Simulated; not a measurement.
# Pt6Pb2Tl8, PBE: a self-consistent calculation at fixed positions

Program: an electronic-structure code (development build), plane waves with its own PAW datasets. The cell is a known structure type with other elements put in, then strained and with its atoms displaced. It was generated, and needn't be a real material.

## Input

Lengths are in Å, energies in eV and positions fractional. Keys for the starting density, mixing and convergence are left out.

```yaml
crystal:
  lattice:
    - [0.035094, 8.304772, -0.06285]
    - [8.113771, 0.035094, 0.063145]
    - [4.027839, 4.216309, -6.025583]
  atoms:
    - { symbol: Pt, position: [0.257293, 0.246586, 0.49757] }
    - { symbol: Pt, position: [0.767051, 0.750918, 0.468156] }
    - { symbol: Pt, position: [0.826276, 0.324692, 0.005328] }
    - { symbol: Pt, position: [0.322802, 0.152386, 0.015435] }
    - { symbol: Pt, position: [0.151217, 0.670527, 0.987945] }
    - { symbol: Pt, position: [0.657622, 0.830158, 0.002662] }
    - { symbol: Pb, position: [0.012662, 0.003667, 0.976376] }
    - { symbol: Pb, position: [0.502408, 0.502106, 0.003107] }
    - { symbol: Tl, position: [0.807756, 0.304912, 0.680259] }
    - { symbol: Tl, position: [0.302758, 0.513852, 0.679417] }
    - { symbol: Tl, position: [0.500881, 0.014584, 0.69342] }
    - { symbol: Tl, position: [0.016571, 0.8056, 0.675714] }
    - { symbol: Tl, position: [0.691627, 0.457412, 0.331723] }
    - { symbol: Tl, position: [0.21086, 0.700503, 0.321905] }
    - { symbol: Tl, position: [0.976317, 0.166779, 0.335022] }
    - { symbol: Tl, position: [0.488921, 0.009982, 0.30157] }
kpoints:
  mp_grid: { grid: [3, 3, 3], shift: [0.0, 0.0, 0.5] }
magnetization:
  spin_polarized: false
scf:
  occupations: { method: methfessel_paxton, width: 0.1485 }
  lower_state_search: "off"
hamiltonian:
  pseudopotentials: { kind: paw }
  xc: pbe
basis:
  ecutwfc: 420
```

## Result

- Free energy: -190501.3617 eV per cell, -11906.3351 eV per atom (its zero depends on the PAW datasets)
- Energy extrapolated to zero smearing: -190501.3604 eV per cell
- Valence electrons: 240
- k-points at the start of the run: 14
- Spin: not polarised

Electrons near each atom are the smooth valence density's integral over a sphere (radii in Å: Pt 1.40, Pb 1.40, Tl 1.40). The spheres may overlap, only waves up to 11 Å⁻¹ are summed, and the values aren't ionic charges.

| Atom | Electrons |
|---|---|
| Pt 1 | 16.77 |
| Pt 2 | 16.70 |
| Pt 3 | 16.84 |
| Pt 4 | 16.82 |
| Pt 5 | 16.78 |
| Pt 6 | 16.79 |
| Pb 7 | 11.95 |
| Pb 8 | 11.90 |
| Tl 9 | 11.22 |
| Tl 10 | 11.21 |
| Tl 11 | 11.24 |
| Tl 12 | 11.24 |
| Tl 13 | 11.22 |
| Tl 14 | 11.23 |
| Tl 15 | 11.24 |
| Tl 16 | 11.26 |

Long-wave Fourier components of the smooth valence density, as its integral over the cell times exp(-iG·r), in electrons:

| h k l | d, Å | Re | Im |
|---|---|---|---|
| 1 0 1 | 6.887 | 1.70 | 4.40 |
| 1 0 0 | 6.789 | 0.69 | -1.38 |
| 0 1 0 | 6.779 | 5.11 | -2.15 |
| 0 1 1 | 6.681 | 1.29 | 0.66 |
| 0 0 1 | 6.025 | 17.9 | -2.37 |
| 1 1 1 | 5.829 | 4.82 | -2.79 |
| 1 -1 0 | 5.778 | 5.31 | -7.07 |
| 1 -1 1 | 4.216 | -14.2 | -1.75 |
| 1 1 0 | 4.190 | -6.07 | 0.38 |
| 1 1 2 | 4.188 | -11.4 | 0.59 |
| 2 0 1 | 4.152 | 6.83 | -4.58 |
| 1 -1 -1 | 4.125 | -10.6 | 3.68 |
| 0 2 1 | 4.056 | 1.20 | 2.13 |
| 1 0 2 | 3.638 | -0.60 | 5.49 |

This state isn't known to be the ground state.
